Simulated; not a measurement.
# Ba2CuReO6, PBE: a self-consistent calculation at fixed positions

Program: an electronic-structure code (development build), plane waves with its own PAW datasets. The cell is a known structure type with other elements put in, then strained and with its atoms displaced. It was generated, and needn't be a real material.

## Input

Lengths are in Å, energies in eV and positions fractional. Keys for the starting density, mixing and convergence are left out.

```yaml
crystal:
  lattice:
    - [-0.006114, 5.573104, 0.03911]
    - [5.526684, -0.006114, 0.011771]
    - [2.75115, 2.753143, -4.270443]
  atoms:
    - { symbol: Ba, position: [0.755334, 0.253268, 0.495779] }
    - { symbol: Ba, position: [0.238184, 0.746843, 0.496293] }
    - { symbol: Cu, position: [0.007782, 0.000598, 0.997126] }
    - { symbol: Re, position: [0.500147, 0.500703, 0.005579] }
    - { symbol: O, position: [0.234917, 0.273006, 0.995425] }
    - { symbol: O, position: [0.267849, 0.767441, 0.998985] }
    - { symbol: O, position: [0.760459, 0.726618, 0.005331] }
    - { symbol: O, position: [0.724667, 0.239094, 0.004295] }
    - { symbol: O, position: [0.281218, 0.277206, 0.437543] }
    - { symbol: O, position: [0.726487, 0.723251, 0.557589] }
kpoints:
  mp_grid: { grid: [4, 4, 4], shift: [0.5, 0.5, 0.5] }
magnetization:
  spin_polarized: false
scf:
  occupations: { method: fermi_dirac }
  lower_state_search: "off"
hamiltonian:
  pseudopotentials: { kind: paw }
  xc: pbe
basis:
  ecutwfc: 420
```

## Result

- Free energy: -32801.9825 eV per cell, -3280.1983 eV per atom (its zero depends on the PAW datasets)
- Energy extrapolated to zero smearing: -32801.9126 eV per cell
- Valence electrons: 90
- k-points at the start of the run: 32
- Spin: not polarised

Electrons near each atom are the smooth valence density's integral over a sphere (radii in Å: Ba 1.40, Cu 1.40, Re 1.40, O 0.95). The spheres may overlap, only waves up to 11 Å⁻¹ are summed, and the values aren't ionic charges.

| Atom | Electrons |
|---|---|
| Ba 1 | 7.41 |
| Ba 2 | 7.41 |
| Cu 3 | 18.89 |
| Re 4 | 14.69 |
| O 5 | 5.70 |
| O 6 | 5.71 |
| O 7 | 5.72 |
| O 8 | 5.72 |
| O 9 | 5.75 |
| O 10 | 5.71 |

Long-wave Fourier components of the smooth valence density, as its integral over the cell times exp(-iG·r), in electrons:

| h k l | d, Å | Re | Im |
|---|---|---|---|
| 1 0 0 | 4.706 | 3.80 | -0.78 |
| 0 1 0 | 4.657 | 2.95 | -0.02 |
| 1 0 1 | 4.646 | 2.71 | -0.18 |
| 0 1 1 | 4.639 | 3.19 | 0.58 |
| 0 0 1 | 4.295 | 27.0 | -0.64 |
| 1 -1 0 | 3.929 | 25.7 | -1.45 |
| 1 1 1 | 3.920 | 25.8 | -1.74 |
| 1 1 0 | 2.914 | 20.0 | -0.57 |
| 1 -1 -1 | 2.909 | 20.1 | -0.67 |
| 1 -1 1 | 2.889 | 19.8 | -0.47 |
| 1 1 2 | 2.877 | 19.9 | -0.66 |
| 2 0 1 | 2.786 | 19.2 | -1.83 |
| 0 2 1 | 2.763 | 19.1 | 0.51 |
| 1 0 -1 | 2.562 | 9.83 | -1.34 |

This state isn't known to be the ground state.
